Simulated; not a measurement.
# Ag4, PBE with spin-orbit coupling: a self-consistent calculation at fixed positions

Program: an electronic-structure code (development build), plane waves with its own PAW datasets. The cell matches entry 1509194 of the Crystallography Open Database, at 0.977 times its volume per atom.

## Input

Lengths are in Å, energies in eV and positions fractional. Keys for the starting density, mixing and convergence are left out.

```yaml
crystal:
  lattice:
    - [2.86348283, 0.0, 0.0]
    - [-1.43174142, 2.47984638, 0.0]
    - [0.0, 0.0, 9.92129039]
  atoms:
    - { symbol: Ag, position: [0.3333, 0.6667, 0.25] }
    - { symbol: Ag, position: [0.6666, 0.3333, 0.75] }
    - { symbol: Ag, position: [0.0, 0.0, 0.0] }
    - { symbol: Ag, position: [0.0, 0.0, 0.5] }
kpoints:
  mp_grid: { grid: [7, 7, 2], shift: [0.0, 0.0, 0.0] }
magnetization:
  noncollinear: true
  spin_orbit: true
scf:
  occupations: { method: fermi_dirac }
hamiltonian:
  pseudopotentials: { kind: paw_fr }
  xc: pbe
basis:
  ecutwfc: 420
```

## Result

- Free energy: -30371.6316 eV per cell, -7592.9079 eV per atom (its zero depends on the PAW datasets)
- Energy extrapolated to zero smearing: -30371.6122 eV per cell
- Valence electrons: 76
- k-points at the start of the run: 32
- Spin: spinor wavefunctions, with every site's spin moment under 0.01 μB

Electrons near each atom are the smooth valence density's integral over a sphere (radii in Å: Ag 1.40). The spheres may overlap, only waves up to 11 Å⁻¹ are summed, and the values aren't ionic charges.

| Atom | Electrons |
|---|---|
| Ag 1 | 18.07 |
| Ag 2 | 18.07 |
| Ag 3 | 18.08 |
| Ag 4 | 18.08 |

Long-wave Fourier components of the smooth valence density, as its integral over the cell times exp(-iG·r), in electrons:

| h k l | d, Å | Re | Im |
|---|---|---|---|
| 0 0 4 | 2.480 | 42.9 | 0.00 |
| 1 0 0 | 2.480 | 10.7 | 0.00 |
| 1 -1 0 | 2.480 | 10.7 | 0.00 |
| 0 1 0 | 2.480 | 10.7 | 0.00 |
| 1 0 1 | 2.406 | -18.0 | -0.01 |
| 1 0 -1 | 2.406 | 18.0 | 0.01 |
| 1 -1 1 | 2.406 | 18.0 | 0.01 |
| 1 -1 -1 | 2.406 | -18.0 | -0.01 |
| 0 1 1 | 2.406 | 18.0 | 0.00 |
| 0 1 -1 | 2.406 | -18.0 | 0.00 |
| 1 0 2 | 2.218 | 28.6 | 0.00 |
| 1 0 -2 | 2.218 | 28.6 | 0.00 |
| 1 -1 2 | 2.218 | 28.6 | 0.00 |
| 1 -1 -2 | 2.218 | 28.6 | 0.00 |

This state isn't known to be the ground state.
